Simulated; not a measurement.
# Ba2WNiO6, PBE with spin-orbit coupling: a self-consistent calculation at fixed positions

Program: an electronic-structure code (development build), plane waves with its own PAW datasets. The cell matches entry 1541639 of the Crystallography Open Database, at 0.974 times its volume per atom.

## Input

Lengths are in Å, energies in eV and positions fractional. Keys for the starting density, mixing and convergence are left out.

```yaml
crystal:
  lattice:
    - [0.0, 3.996971, 3.996971]
    - [3.996971, 0.0, 3.996971]
    - [3.996971, 3.996971, 0.0]
  atoms:
    - { symbol: Ba, position: [0.25, 0.25, 0.25] }
    - { symbol: Ba, position: [0.75, 0.75, 0.75] }
    - { symbol: W, position: [0.0, 0.0, 0.0] }
    - { symbol: Ni, position: [0.5, 0.5, 0.5] }
    - { symbol: O, position: [0.753, 0.247, 0.247] }
    - { symbol: O, position: [0.247, 0.753, 0.247] }
    - { symbol: O, position: [0.247, 0.753, 0.753] }
    - { symbol: O, position: [0.753, 0.247, 0.753] }
    - { symbol: O, position: [0.247, 0.247, 0.753] }
    - { symbol: O, position: [0.753, 0.753, 0.247] }
kpoints:
  mp_grid: { grid: [4, 4, 4], shift: [0.0, 0.0, 0.0] }
magnetization:
  noncollinear: true
  spin_orbit: true
scf:
  occupations: { method: fermi_dirac }
hamiltonian:
  pseudopotentials: { kind: paw_fr }
  xc: pbe
basis:
  ecutwfc: 420
```

## Result

- Free energy: -31569.8303 eV per cell, -3156.9830 eV per atom (its zero depends on the PAW datasets)
- Energy extrapolated to zero smearing: -31569.7430 eV per cell
- Valence electrons: 88
- k-points at the start of the run: 8
- Spin: spinor wavefunctions, with every site's spin moment under 0.01 μB

Electrons near each atom are the smooth valence density's integral over a sphere (radii in Å: Ba 1.40, W 1.40, Ni 1.38, O 0.95). The spheres may overlap, only waves up to 11 Å⁻¹ are summed, and the values aren't ionic charges.

| Atom | Electrons |
|---|---|
| Ba 1 | 7.44 |
| Ba 2 | 7.44 |
| W 3 | 13.07 |
| Ni 4 | 17.93 |
| O 5 | 5.71 |
| O 6 | 5.71 |
| O 7 | 5.71 |
| O 8 | 5.71 |
| O 9 | 5.71 |
| O 10 | 5.71 |

Long-wave Fourier components of the smooth valence density, as its integral over the cell times exp(-iG·r), in electrons:

| h k l | d, Å | Re | Im |
|---|---|---|---|
| 0 1 0 | 4.615 | -4.93 | 0.00 |
| 1 0 0 | 4.615 | -4.93 | 0.00 |
| 0 0 1 | 4.615 | -4.93 | 0.00 |
| 1 1 1 | 4.615 | -4.93 | 0.00 |
| 1 1 0 | 3.997 | 24.0 | 0.00 |
| 0 1 1 | 3.997 | 24.0 | 0.00 |
| 1 0 1 | 3.997 | 24.0 | 0.00 |
| 1 -1 0 | 2.826 | 17.2 | 0.00 |
| 0 1 -1 | 2.826 | 17.2 | 0.00 |
| 1 0 -1 | 2.826 | 17.2 | 0.00 |
| 1 2 1 | 2.826 | 17.2 | 0.00 |
| 2 1 1 | 2.826 | 17.2 | 0.00 |
| 1 1 2 | 2.826 | 17.2 | 0.00 |
| 0 2 1 | 2.410 | -6.77 | 0.00 |

A later search on this cell and these settings reached a state 63 meV per atom lower, so the state above isn't the ground state.
